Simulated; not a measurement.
# Nd2Ga4, PBE: a self-consistent calculation at fixed positions

Program: an electronic-structure code (development build), plane waves with its own PAW datasets. The cell matches entry 1522483 of the Crystallography Open Database, at 0.961 times its volume per atom.

## Input

Lengths are in Å, energies in eV and positions fractional. Keys for the starting density, mixing and convergence are left out.

```yaml
crystal:
  lattice:
    - [4.21792113, 0.0, 0.0]
    - [-2.10896056, 3.65282823, 0.0]
    - [0.0, 0.0, 8.43584225]
  atoms:
    - { symbol: Nd, position: [0.0, 0.0, 0.0], spin: 3.0 }
    - { symbol: Nd, position: [0.0, 0.0, 0.5], spin: 3.0 }
    - { symbol: Ga, position: [0.3333, 0.6667, 0.25], spin: 0.0 }
    - { symbol: Ga, position: [0.3333, 0.6667, 0.75], spin: 0.0 }
    - { symbol: Ga, position: [0.6666, 0.3333, 0.25], spin: 0.0 }
    - { symbol: Ga, position: [0.6666, 0.3333, 0.75], spin: 0.0 }
kpoints:
  mp_grid: { grid: [5, 5, 2], shift: [0.0, 0.0, 0.5] }
magnetization:
  spin_polarized: true
scf:
  occupations: { method: fermi_dirac }
hamiltonian:
  pseudopotentials: { kind: paw }
  xc: pbe
basis:
  ecutwfc: 420
```

## Result

- Free energy: -29797.6686 eV per cell, -4966.2781 eV per atom (its zero depends on the PAW datasets)
- Energy extrapolated to zero smearing: -29797.5362 eV per cell
- Valence electrons: 80
- k-points at the start of the run: 25 (the crystal's symmetry wasn't imposed)
- Spin: collinear
- Total spin moment of the cell: about 6.8 μB

Electrons near each atom are the smooth valence density's integral over a sphere (radii in Å: Nd 1.40, Ga 1.40). The spheres may overlap, only waves up to 11 Å⁻¹ are summed, and the values aren't ionic charges. The spin moments are the program's own, from other spheres that don't overlap.

| Atom | Electrons | Spin moment, μB |
|---|---|---|
| Nd 1 | 11.50 | 3.25 |
| Nd 2 | 11.50 | 3.25 |
| Ga 3 | 12.36 | -0.01 |
| Ga 4 | 12.36 | -0.01 |
| Ga 5 | 12.36 | -0.01 |
| Ga 6 | 12.36 | -0.01 |

Long-wave Fourier components of the smooth valence density, as its integral over the cell times exp(-iG·r), in electrons:

| h k l | d, Å | Re | Im |
|---|---|---|---|
| 0 0 2 | 4.218 | -24.1 | 0.00 |
| 0 1 0 | 3.653 | -3.92 | 0.00 |
| 1 0 0 | 3.653 | -3.93 | -0.01 |
| 1 -1 0 | 3.653 | -3.93 | -0.01 |
| 0 1 2 | 2.761 | 29.0 | 0.00 |
| 0 1 -2 | 2.761 | 29.0 | 0.00 |
| 1 0 2 | 2.761 | 29.0 | 0.01 |
| 1 0 -2 | 2.761 | 29.0 | 0.01 |
| 1 -1 2 | 2.761 | 29.0 | 0.01 |
| 1 -1 -2 | 2.761 | 29.0 | 0.01 |
| 1 1 0 | 2.109 | 36.0 | 0.01 |
| 1 -2 0 | 2.109 | 36.0 | 0.01 |
| 2 -1 0 | 2.109 | 35.9 | 0.02 |
| 0 0 4 | 2.109 | 36.0 | 0.00 |

This state isn't known to be the ground state. An open f shell has many self-consistent states, and a run often ends in a higher one.
